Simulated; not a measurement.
# Ru4Er4Ge4, PBE: a self-consistent calculation at fixed positions

Program: an electronic-structure code (development build), plane waves with its own PAW datasets. The cell matches entry 1532096 of the Crystallography Open Database, at 1.000 times its volume per atom.

## Input

Lengths are in Å, energies in eV and positions fractional. Keys for the starting density, mixing and convergence are left out.

```yaml
crystal:
  lattice:
    - [6.948118, 0.0, 0.0]
    - [0.0, 4.331151, 0.0]
    - [0.0, 0.0, 7.266394]
  atoms:
    - { symbol: Ru, position: [0.34547, 0.25, 0.43771] }
    - { symbol: Ru, position: [0.15453, 0.75, 0.93771] }
    - { symbol: Ru, position: [0.84547, 0.25, 0.06229] }
    - { symbol: Ru, position: [0.65453, 0.75, 0.56229] }
    - { symbol: Er, position: [0.00745, 0.25, 0.6919] }
    - { symbol: Er, position: [0.49255, 0.75, 0.1919] }
    - { symbol: Er, position: [0.50745, 0.25, 0.8081] }
    - { symbol: Er, position: [0.99255, 0.75, 0.3081] }
    - { symbol: Ge, position: [0.20722, 0.25, 0.10653] }
    - { symbol: Ge, position: [0.29278, 0.75, 0.60653] }
    - { symbol: Ge, position: [0.70722, 0.25, 0.39347] }
    - { symbol: Ge, position: [0.79278, 0.75, 0.89347] }
kpoints:
  mp_grid: { grid: [3, 4, 3], shift: [0.0, 0.5, 0.5] }
magnetization:
  spin_polarized: false
scf:
  occupations: { method: fermi_dirac }
  lower_state_search: "off"
hamiltonian:
  pseudopotentials: { kind: paw }
  xc: pbe
basis:
  ecutwfc: 420
```

## Result

- Free energy: -89046.0798 eV per cell, -7420.5066 eV per atom (its zero depends on the PAW datasets)
- Energy extrapolated to zero smearing: -89044.9728 eV per cell
- Valence electrons: 208
- k-points at the start of the run: 8
- Spin: not polarised

Electrons near each atom are the smooth valence density's integral over a sphere (radii in Å: Ru 1.40, Er 1.40, Ge 1.40). The spheres may overlap, only waves up to 11 Å⁻¹ are summed, and the values aren't ionic charges.

| Atom | Electrons |
|---|---|
| Ru 1 | 15.31 |
| Ru 2 | 15.31 |
| Ru 3 | 15.31 |
| Ru 4 | 15.31 |
| Er 5 | 20.13 |
| Er 6 | 20.13 |
| Er 7 | 20.13 |
| Er 8 | 20.13 |
| Ge 9 | 13.32 |
| Ge 10 | 13.32 |
| Ge 11 | 13.32 |
| Ge 12 | 13.32 |

Long-wave Fourier components of the smooth valence density, as its integral over the cell times exp(-iG·r), in electrons:

| h k l | d, Å | Re | Im |
|---|---|---|---|
| 1 0 1 | 5.022 | 11.3 | 0.00 |
| 1 0 -1 | 5.022 | 11.3 | 0.00 |
| 0 1 1 | 3.720 | 17.1 | 0.00 |
| 0 1 -1 | 3.720 | -17.1 | 0.00 |
| 0 0 2 | 3.633 | -6.68 | 0.00 |
| 2 0 0 | 3.474 | 11.2 | 0.00 |
| 1 1 1 | 3.280 | 2.26 | 0.00 |
| 1 1 -1 | 3.280 | 2.26 | 0.00 |
| 1 -1 1 | 3.280 | -2.26 | 0.00 |
| 1 -1 -1 | 3.280 | -2.26 | 0.00 |
| 1 0 2 | 3.220 | -15.7 | 0.00 |
| 1 0 -2 | 3.220 | 15.7 | 0.00 |
| 2 0 1 | 3.134 | 6.89 | 0.00 |
| 2 0 -1 | 3.134 | -6.89 | 0.00 |

This state isn't known to be the ground state.
